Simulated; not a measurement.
# Os4S8, r2SCAN: a self-consistent calculation at fixed positions

Program: an electronic-structure code (development build), plane waves with its own PAW datasets. The cell is a slab in vacuum. It was generated, and needn't be a real material.

## Input

Lengths are in Å, energies in eV and positions fractional. Keys for the starting density, mixing and convergence are left out.

```yaml
crystal:
  lattice:
    - [5.643154, 0.0, 0.0]
    - [0.002979, -5.631436, 0.0]
    - [0.0, 0.0, 21.33517241]
  atoms:
    - { symbol: Os, position: [0.986638, 0.007228, 0.56303029] }
    - { symbol: Os, position: [0.504143, 0.007707, 0.4321314] }
    - { symbol: Os, position: [0.995559, 0.490772, 0.43012725] }
    - { symbol: Os, position: [0.492694, 0.533003, 0.56502545] }
    - { symbol: S, position: [0.370589, 0.396723, 0.39840316] }
    - { symbol: S, position: [0.884907, 0.593838, 0.60159685] }
    - { symbol: S, position: [0.623771, 0.107493, 0.53037666] }
    - { symbol: S, position: [0.100378, 0.889667, 0.46320713] }
    - { symbol: S, position: [0.592087, 0.630389, 0.45717224] }
    - { symbol: S, position: [0.084579, 0.390602, 0.53461605] }
    - { symbol: S, position: [0.368911, 0.896923, 0.59406045] }
    - { symbol: S, position: [0.888645, 0.094873, 0.40132014] }
kpoints:
  mp_grid: { grid: [3, 3, 1], shift: [0.5, 0.0, 0.0] }
magnetization:
  spin_polarized: false
scf:
  occupations: { method: fermi_dirac }
  lower_state_search: "off"
hamiltonian:
  pseudopotentials: { kind: paw }
  xc: r2scan
efield:
  axis: 3
  dipole_correction: true
basis:
  ecutwfc: 500
```

## Result

- Free energy: -52835.4196 eV per cell, -4402.9516 eV per atom (its zero depends on the PAW datasets)
- Energy extrapolated to zero smearing: -52835.4073 eV per cell
- Valence electrons: 112
- k-points at the start of the run: 5
- Spin: not polarised

Electrons near each atom are the smooth valence density's integral over a sphere (radii in Å: Os 1.40, S 1.32). The spheres may overlap, only waves up to 11 Å⁻¹ are summed, and the values aren't ionic charges.

| Atom | Electrons |
|---|---|
| Os 1 | 15.16 |
| Os 2 | 15.16 |
| Os 3 | 15.02 |
| Os 4 | 14.91 |
| S 5 | 5.55 |
| S 6 | 5.46 |
| S 7 | 5.70 |
| S 8 | 5.67 |
| S 9 | 5.66 |
| S 10 | 5.66 |
| S 11 | 5.58 |
| S 12 | 5.60 |

Long-wave Fourier components of the smooth valence density, as the integral over the cell of the density times exp(-iG·r), in electrons:

| h k l | d, Å | Re | Im |
|---|---|---|---|
| 0 0 1 | 21.335 | -99.9 | -1.54 |
| 0 0 2 | 10.668 | 68.1 | 2.27 |
| 0 0 3 | 7.112 | -27.9 | -1.79 |
| 1 0 0 | 5.643 | 1.14 | 1.21 |
| 0 1 0 | 5.631 | 0.71 | 1.22 |
| 1 0 1 | 5.455 | -1.08 | -0.96 |
| 1 0 -1 | 5.455 | -0.83 | -1.37 |
| 0 1 1 | 5.445 | -6.06 | -1.31 |
| 0 1 -1 | 5.445 | 4.07 | -0.94 |
| 0 0 4 | 5.334 | -8.31 | 0.29 |
| 1 0 2 | 4.988 | 0.59 | 0.72 |
| 1 0 -2 | 4.988 | 0.42 | 1.34 |
| 0 1 2 | 4.980 | 8.93 | 1.08 |
| 0 1 -2 | 4.980 | -5.65 | 0.61 |

This state isn't known to be the ground state.
